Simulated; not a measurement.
# In2ZnTe4, PBE: a self-consistent calculation at fixed positions

Program: an electronic-structure code (development build), plane waves with its own PAW datasets. The cell matches entry 1537378 of the Crystallography Open Database, at 1.047 times its volume per atom.

## Input

Lengths are in Å, energies in eV and positions fractional. Keys for the starting density, mixing and convergence are left out.

```yaml
crystal:
  lattice:
    - [0.0, 6.217068, 0.0]
    - [6.217068, 0.0, 0.0]
    - [3.108534, 3.108534, -6.215037]
  atoms:
    - { symbol: In, position: [0.5, 0.5, 0.0] }
    - { symbol: In, position: [0.75, 0.25, 0.5] }
    - { symbol: Zn, position: [0.0, 0.0, 0.0] }
    - { symbol: Te, position: [0.375, 0.375, 0.75] }
    - { symbol: Te, position: [0.625, 0.125, 0.25] }
    - { symbol: Te, position: [0.875, 0.875, 0.75] }
    - { symbol: Te, position: [0.125, 0.625, 0.25] }
kpoints:
  mp_grid: { grid: [3, 3, 3], shift: [0.0, 0.0, 0.0] }
magnetization:
  spin_polarized: false
scf:
  occupations: { method: fermi_dirac }
  lower_state_search: "off"
hamiltonian:
  pseudopotentials: { kind: paw }
  xc: pbe
basis:
  ecutwfc: 420
```

## Result

- Free energy: -42436.4423 eV per cell, -6062.3489 eV per atom (its zero depends on the PAW datasets)
- Energy extrapolated to zero smearing: -42436.4419 eV per cell
- Valence electrons: 102
- k-points at the start of the run: 6
- Spin: not polarised

Electrons near each atom are the smooth valence density's integral over a sphere (radii in Å: In 1.40, Zn 1.40, Te 1.40). The spheres may overlap, only waves up to 11 Å⁻¹ are summed, and the values aren't ionic charges.

| Atom | Electrons |
|---|---|
| In 1 | 11.62 |
| In 2 | 11.62 |
| Zn 3 | 11.17 |
| Te 4 | 14.20 |
| Te 5 | 14.20 |
| Te 6 | 14.20 |
| Te 7 | 14.20 |

Long-wave Fourier components of the smooth valence density, as its integral over the cell times exp(-iG·r), in electrons:

| h k l | d, Å | Re | Im |
|---|---|---|---|
| 0 0 1 | 6.215 | 10.8 | 0.00 |
| 0 1 0 | 5.560 | -0.15 | -10.6 |
| 0 1 1 | 5.560 | -0.15 | 10.6 |
| 1 0 0 | 5.560 | -0.15 | 10.6 |
| 1 0 1 | 5.560 | -0.15 | -10.6 |
| 1 1 1 | 4.396 | 9.72 | 0.00 |
| 1 -1 0 | 4.396 | 9.72 | 0.00 |
| 1 1 0 | 3.589 | 26.5 | 43.3 |
| 1 1 2 | 3.589 | 26.5 | -43.3 |
| 1 -1 1 | 3.589 | 26.5 | 43.3 |
| 1 -1 -1 | 3.589 | 26.5 | -43.3 |
| 0 1 2 | 3.448 | 0.64 | -8.25 |
| 0 1 -1 | 3.448 | 0.64 | 8.25 |
| 1 0 2 | 3.448 | 0.64 | 8.25 |

This state isn't known to be the ground state.
